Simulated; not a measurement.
# K2Mg2F6, PBE: a self-consistent calculation at fixed positions

Program: an electronic-structure code (development build), plane waves with its own PAW datasets. The cell is strained, with displaced atoms. It was generated, and needn't be a real material.

## Input

Lengths are in Å, energies in eV and positions fractional. Keys for the starting density, mixing and convergence are left out.

```yaml
crystal:
  lattice:
    - [4.038416, 0.002171, -4.060275]
    - [-0.00577, 4.07264, -0.00794]
    - [4.059911, -0.01371, 4.08177]
  atoms:
    - { symbol: K, position: [0.006044, 0.495535, 0.496081] }
    - { symbol: K, position: [0.490563, 0.497294, 0.991758] }
    - { symbol: Mg, position: [0.009242, 0.012422, 0.013577] }
    - { symbol: Mg, position: [0.508049, 0.001719, 0.511609] }
    - { symbol: F, position: [0.251501, 0.002252, 0.253647] }
    - { symbol: F, position: [0.752935, 0.995292, 0.735151] }
    - { symbol: F, position: [0.981706, 0.510356, 0.005846] }
    - { symbol: F, position: [0.507185, 0.516843, 0.514884] }
    - { symbol: F, position: [0.249732, 0.993984, 0.763017] }
    - { symbol: F, position: [0.751682, 0.014507, 0.255934] }
kpoints:
  mp_grid: { grid: [3, 5, 3], shift: [0.0, 0.0, 0.0] }
magnetization:
  spin_polarized: false
scf:
  occupations: { method: cold, width: 0.0258 }
  lower_state_search: "off"
hamiltonian:
  pseudopotentials: { kind: paw }
  xc: pbe
basis:
  ecutwfc: 420
```

## Result

- Free energy: -11789.2955 eV per cell, -1178.9295 eV per atom (its zero depends on the PAW datasets)
- Energy extrapolated to zero smearing: -11789.2955 eV per cell
- Valence electrons: 80
- k-points at the start of the run: 23
- Spin: not polarised

Electrons near each atom are the smooth valence density's integral over a sphere (radii in Å: K 1.40, Mg 1.40, F 0.96). The spheres may overlap, only waves up to 11 Å⁻¹ are summed, and the values aren't ionic charges.

| Atom | Electrons |
|---|---|
| K 1 | 7.85 |
| K 2 | 7.84 |
| Mg 3 | 9.64 |
| Mg 4 | 9.74 |
| F 5 | 6.75 |
| F 6 | 6.75 |
| F 7 | 6.74 |
| F 8 | 6.74 |
| F 9 | 6.74 |
| F 10 | 6.74 |

Long-wave Fourier components of the smooth valence density, as its integral over the cell times exp(-iG·r), in electrons:

| h k l | d, Å | Re | Im |
|---|---|---|---|
| 0 0 1 | 5.757 | -0.48 | 0.44 |
| 1 0 0 | 5.727 | 0.11 | 0.33 |
| 0 1 0 | 4.073 | 15.7 | -0.14 |
| 1 0 -1 | 4.071 | 15.6 | 0.68 |
| 1 0 1 | 4.049 | 15.5 | -4.18 |
| 0 1 -1 | 3.332 | 0.61 | -0.07 |
| 1 1 0 | 3.320 | 0.49 | -1.26 |
| 1 -1 0 | 3.318 | -0.28 | 0.35 |
| 0 1 1 | 3.317 | -1.58 | -1.23 |
| 1 1 -1 | 2.885 | 12.8 | -1.24 |
| 0 0 2 | 2.878 | 12.6 | -2.35 |
| 1 -1 1 | 2.876 | 12.7 | -2.17 |
| 1 -1 -1 | 2.874 | 12.9 | -3.04 |
| 1 1 1 | 2.867 | 12.6 | -1.84 |

This state isn't known to be the ground state.
